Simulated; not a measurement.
# As8, r2SCAN: a self-consistent calculation at fixed positions

Program: an electronic-structure code (development build), plane waves with its own PAW datasets. The cell is disordered. It was generated, and needn't be a real material.

## Input

Lengths are in Å, energies in eV and positions fractional. Keys for the starting density, mixing and convergence are left out.

```yaml
crystal:
  lattice:
    - [5.363737, -0.76419, -1.148354]
    - [-0.466555, 5.758572, -0.935702]
    - [0.473746, -0.498954, 5.547098]
  atoms:
    - { symbol: As, position: [0.465214, 0.590615, 0.276946] }
    - { symbol: As, position: [0.955649, 0.620731, 0.17948] }
    - { symbol: As, position: [0.230151, 0.558896, 0.691684] }
    - { symbol: As, position: [0.506592, 0.974663, 0.056378] }
    - { symbol: As, position: [0.79157, 0.731413, 0.736042] }
    - { symbol: As, position: [0.956247, 0.08586, 0.467992] }
    - { symbol: As, position: [0.496021, 0.192168, 0.56343] }
    - { symbol: As, position: [0.098157, 0.185605, 0.98855] }
kpoints:
  mp_grid: { grid: [4, 3, 4], shift: [0.5, 0.5, 0.0] }
magnetization:
  spin_polarized: false
scf:
  occupations: { method: gaussian, width: 0.2527 }
  lower_state_search: "off"
hamiltonian:
  pseudopotentials: { kind: paw }
  xc: r2scan
basis:
  ecutwfc: 500
```

## Result

- Free energy: -38912.2486 eV per cell, -4864.0311 eV per atom (its zero depends on the PAW datasets)
- Energy extrapolated to zero smearing: -38912.1733 eV per cell
- Valence electrons: 120
- k-points at the start of the run: 24
- Spin: not polarised

Electrons near each atom are the smooth valence density's integral over a sphere (radii in Å: As 1.40). The spheres may overlap, only waves up to 11 Å⁻¹ are summed, and the values aren't ionic charges.

| Atom | Electrons |
|---|---|
| As 1 | 13.81 |
| As 2 | 13.79 |
| As 3 | 13.80 |
| As 4 | 13.77 |
| As 5 | 13.82 |
| As 6 | 13.81 |
| As 7 | 13.74 |
| As 8 | 13.80 |

Long-wave Fourier components of the smooth valence density, as its integral over the cell times exp(-iG·r), in electrons:

| h k l | d, Å | Re | Im |
|---|---|---|---|
| 0 1 0 | 5.528 | -0.30 | 4.83 |
| 1 0 0 | 5.373 | 1.91 | -3.34 |
| 0 0 1 | 5.333 | -1.96 | -0.60 |
| 0 1 -1 | 4.521 | 1.44 | 5.30 |
| 1 -1 0 | 4.352 | 10.6 | 10.4 |
| 1 0 -1 | 4.142 | 2.93 | -7.63 |
| 1 -1 1 | 3.525 | -7.39 | 5.23 |
| 1 0 1 | 3.507 | 5.27 | -0.68 |
| 1 1 0 | 3.494 | -14.3 | 8.72 |
| 1 1 -1 | 3.398 | -9.95 | -9.59 |
| 0 1 1 | 3.393 | 5.74 | 7.93 |
| 1 -1 -1 | 3.238 | -7.24 | -3.04 |
| 0 2 -1 | 2.794 | 8.53 | 24.2 |
| 0 2 0 | 2.764 | 2.08 | -45.0 |

This state isn't known to be the ground state.
